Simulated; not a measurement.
# Ba2Cd2Sb2Cl2, a composed functional: a self-consistent calculation at fixed positions

Program: an electronic-structure code (development build), plane waves with its own PAW datasets. The cell is a known structure type with other elements put in, then strained and with its atoms displaced. It was generated, and needn't be a real material.

## Input

Lengths are in Å, energies in eV and positions fractional. Keys for the starting density, mixing and convergence are left out.

```yaml
crystal:
  lattice:
    - [4.798622, 0.0093, 0.042136]
    - [0.0093, 4.784956, 0.019442]
    - [0.089623, 0.041353, 10.379427]
  atoms:
    - { symbol: Ba, position: [0.248298, 0.222064, 0.355815] }
    - { symbol: Ba, position: [0.737631, 0.714249, 0.644782] }
    - { symbol: Cd, position: [0.207005, 0.778927, 0.990693] }
    - { symbol: Cd, position: [0.726017, 0.235268, 0.006573] }
    - { symbol: Sb, position: [0.246574, 0.273938, 0.802907] }
    - { symbol: Sb, position: [0.781694, 0.738124, 0.189426] }
    - { symbol: Cl, position: [0.272094, 0.759358, 0.49643] }
    - { symbol: Cl, position: [0.752188, 0.254531, 0.493582] }
kpoints:
  mp_grid: { grid: [3, 3, 1], shift: [0, 0, 0] }
magnetization:
  spin_polarized: false
scf:
  occupations: { method: methfessel_paxton, width: 0.0126 }
hamiltonian:
  pseudopotentials: { kind: paw }
  xc: { exchange: pbesol, correlation: pbesol, exx: { coeff: 0.325 } }
basis:
  ecutwfc: 420
```

## Result

The hybrid ran on the mesh above. Its free energy and density were then corrected to a 4×4×2 mesh, by adding the change that a PBEsol run showed between the two meshes.

- Free energy: -43254.9703 eV per cell, -5406.8713 eV per atom (its zero depends on the PAW datasets)
- Valence electrons: 104
- k-points at the start of the run: 5
- Spin: not polarised

Electrons near each atom are the smooth valence density's integral over a sphere (radii in Å: Ba 1.40, Cd 1.40, Sb 1.40, Cl 1.28). The spheres may overlap, only waves up to 11 Å⁻¹ are summed, and the values aren't ionic charges.

| Atom | Electrons |
|---|---|
| Ba 1 | 7.44 |
| Ba 2 | 7.41 |
| Cd 3 | 18.59 |
| Cd 4 | 18.56 |
| Sb 5 | 13.09 |
| Sb 6 | 13.10 |
| Cl 7 | 6.40 |
| Cl 8 | 6.39 |

Long-wave Fourier components of the smooth valence density, as its integral over the cell times exp(-iG·r), in electrons:

| h k l | d, Å | Re | Im |
|---|---|---|---|
| 0 0 1 | 10.378 | 24.1 | 0.17 |
| 0 0 2 | 5.189 | 23.5 | 0.41 |
| 1 0 0 | 4.798 | 3.50 | 0.21 |
| 0 1 0 | 4.785 | 1.77 | -0.18 |
| 1 0 1 | 4.384 | 17.8 | -1.08 |
| 0 1 1 | 4.359 | 14.5 | -2.12 |
| 0 1 -1 | 4.332 | -7.37 | 2.90 |
| 1 0 -1 | 4.327 | -10.4 | 2.75 |
| 1 0 2 | 3.554 | 24.2 | 0.98 |
| 0 1 2 | 3.532 | 24.7 | 1.82 |
| 0 1 -2 | 3.504 | -12.7 | -1.17 |
| 1 0 -2 | 3.493 | -24.5 | 1.42 |
| 0 0 3 | 3.459 | 11.0 | -1.37 |
| 1 1 0 | 3.394 | 9.22 | 4.25 |

This state isn't known to be the ground state.
